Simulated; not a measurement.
# Ti2Te2, r2SCAN: a self-consistent calculation at fixed positions

Program: an electronic-structure code (development build), plane waves with its own PAW datasets. The cell is a known structure type with other elements put in, at an estimated volume. It was generated, and needn't be a real material.

## Input

Lengths are in Å, energies in eV and positions fractional. Keys for the starting density, mixing and convergence are left out.

```yaml
crystal:
  lattice:
    - [3.31041736, 3.31041736, 0.0]
    - [-3.31041736, 3.31041736, 0.0]
    - [0.0, 0.0, 6.62083471]
  atoms:
    - { symbol: Ti, position: [0.0, 0.0, 0.0], spin: 2.0 }
    - { symbol: Ti, position: [0.5, 0.5, 0.5], spin: 2.0 }
    - { symbol: Te, position: [0.5, 0.0, 0.25] }
    - { symbol: Te, position: [0.0, 0.5, 0.75] }
kpoints:
  mp_grid: { grid: [4, 4, 3], shift: [0.0, 0.0, 0.0] }
magnetization:
  spin_polarized: true
scf:
  occupations: { method: fermi_dirac }
hamiltonian:
  pseudopotentials: { kind: paw }
  xc: r2scan
basis:
  ecutwfc: 500
```

## Result

- Free energy: -19000.0651 eV per cell, -4750.0163 eV per atom (its zero depends on the PAW datasets)
- Energy extrapolated to zero smearing: -19000.0312 eV per cell
- Valence electrons: 56
- k-points at the start of the run: 12
- Spin: collinear
- Total spin moment of the cell: about 4.0 μB

Electrons near each atom are the smooth valence density's integral over a sphere (radii in Å: Ti 1.40, Te 1.40). The spheres may overlap, only waves up to 11 Å⁻¹ are summed, and the values aren't ionic charges. The spin moments are the program's own, from other spheres that don't overlap.

| Atom | Electrons | Spin moment, μB |
|---|---|---|
| Ti 1 | 10.59 | 1.69 |
| Ti 2 | 10.59 | 1.69 |
| Te 3 | 14.24 | -0.07 |
| Te 4 | 14.24 | -0.07 |

Long-wave Fourier components of the smooth valence density, as its integral over the cell times exp(-iG·r), in electrons:

| h k l | d, Å | Re | Im |
|---|---|---|---|
| 1 0 1 | 3.822 | 17.0 | 22.7 |
| 1 0 -1 | 3.822 | 17.0 | -22.7 |
| 0 1 1 | 3.822 | 17.0 | -22.7 |
| 0 1 -1 | 3.822 | 17.0 | 22.7 |
| 1 -1 0 | 3.310 | -4.67 | 0.00 |
| 1 1 0 | 3.310 | -4.67 | 0.00 |
| 0 0 2 | 3.310 | -4.67 | 0.00 |
| 2 0 0 | 2.341 | 26.3 | 0.00 |
| 0 2 0 | 2.341 | 26.3 | 0.00 |
| 1 1 2 | 2.341 | 26.3 | 0.00 |
| 1 1 -2 | 2.341 | 26.3 | 0.00 |
| 1 -1 2 | 2.341 | 26.3 | 0.00 |
| 1 -1 -2 | 2.341 | 26.3 | 0.00 |
| 1 -2 1 | 1.996 | 9.85 | 11.7 |

This state isn't known to be the ground state.
